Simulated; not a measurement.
# Si2Hf2Te2, RPBE: a self-consistent calculation at fixed positions

Program: an electronic-structure code (development build), plane waves with its own PAW datasets. The cell is a crystal's, with a point defect. It was generated, and needn't be a real material.

## Input

Lengths are in Å, energies in eV and positions fractional. Keys for the starting density, mixing and convergence are left out.

```yaml
crystal:
  lattice:
    - [3.64625, 0.006353, -0.009841]
    - [0.006353, 3.628263, -0.036353]
    - [-0.026091, -0.09638, 9.592779]
  atoms:
    - { symbol: Si, position: [0.019187, 0.499162, 0.214279] }
    - { symbol: Hf, position: [0.503758, 0.973141, 0.777116] }
    - { symbol: Si, position: [0.996652, 0.998117, 0.000783] }
    - { symbol: Hf, position: [0.515384, 0.510765, 0.991952] }
    - { symbol: Te, position: [0.992379, 0.503951, 0.648453] }
    - { symbol: Te, position: [0.509279, 0.988552, 0.357504] }
kpoints:
  mp_grid: { grid: [5, 5, 2], shift: [0.0, 0.0, 0.5] }
magnetization:
  spin_polarized: false
scf:
  occupations: { method: fermi_dirac }
  lower_state_search: "off"
hamiltonian:
  pseudopotentials: { kind: paw }
  xc: rpbe
basis:
  ecutwfc: 420
```

## Result

- Free energy: -46722.3284 eV per cell, -7787.0547 eV per atom (its zero depends on the PAW datasets)
- Energy extrapolated to zero smearing: -46722.2810 eV per cell
- Valence electrons: 92
- k-points at the start of the run: 25
- Spin: not polarised

Electrons near each atom are the smooth valence density's integral over a sphere (radii in Å: Si 1.40, Hf 1.40, Te 1.40). The spheres may overlap, only waves up to 11 Å⁻¹ are summed, and the values aren't ionic charges.

| Atom | Electrons |
|---|---|
| Si 1 | 3.16 |
| Hf 2 | 24.26 |
| Si 3 | 3.80 |
| Hf 4 | 24.44 |
| Te 5 | 14.29 |
| Te 6 | 14.00 |

Long-wave Fourier components of the smooth valence density, as its integral over the cell times exp(-iG·r), in electrons:

| h k l | d, Å | Re | Im |
|---|---|---|---|
| 0 0 1 | 9.591 | 15.0 | 22.6 |
| 0 0 2 | 4.796 | -4.91 | 8.71 |
| 1 0 0 | 3.646 | -35.6 | 3.37 |
| 0 1 0 | 3.628 | -0.32 | 5.67 |
| 0 1 -1 | 3.416 | -11.8 | -1.00 |
| 1 0 -1 | 3.414 | -19.2 | 5.65 |
| 1 0 1 | 3.402 | -20.5 | -3.17 |
| 0 1 1 | 3.371 | -17.4 | 3.42 |
| 0 0 3 | 3.197 | 27.8 | -13.0 |
| 0 1 -2 | 2.921 | -28.7 | -23.8 |
| 1 0 -2 | 2.910 | -0.84 | 26.6 |
| 1 0 2 | 2.895 | -1.74 | -24.3 |
| 0 1 2 | 2.866 | -31.4 | 19.9 |
| 1 1 0 | 2.576 | -16.2 | -4.99 |

This state isn't known to be the ground state.
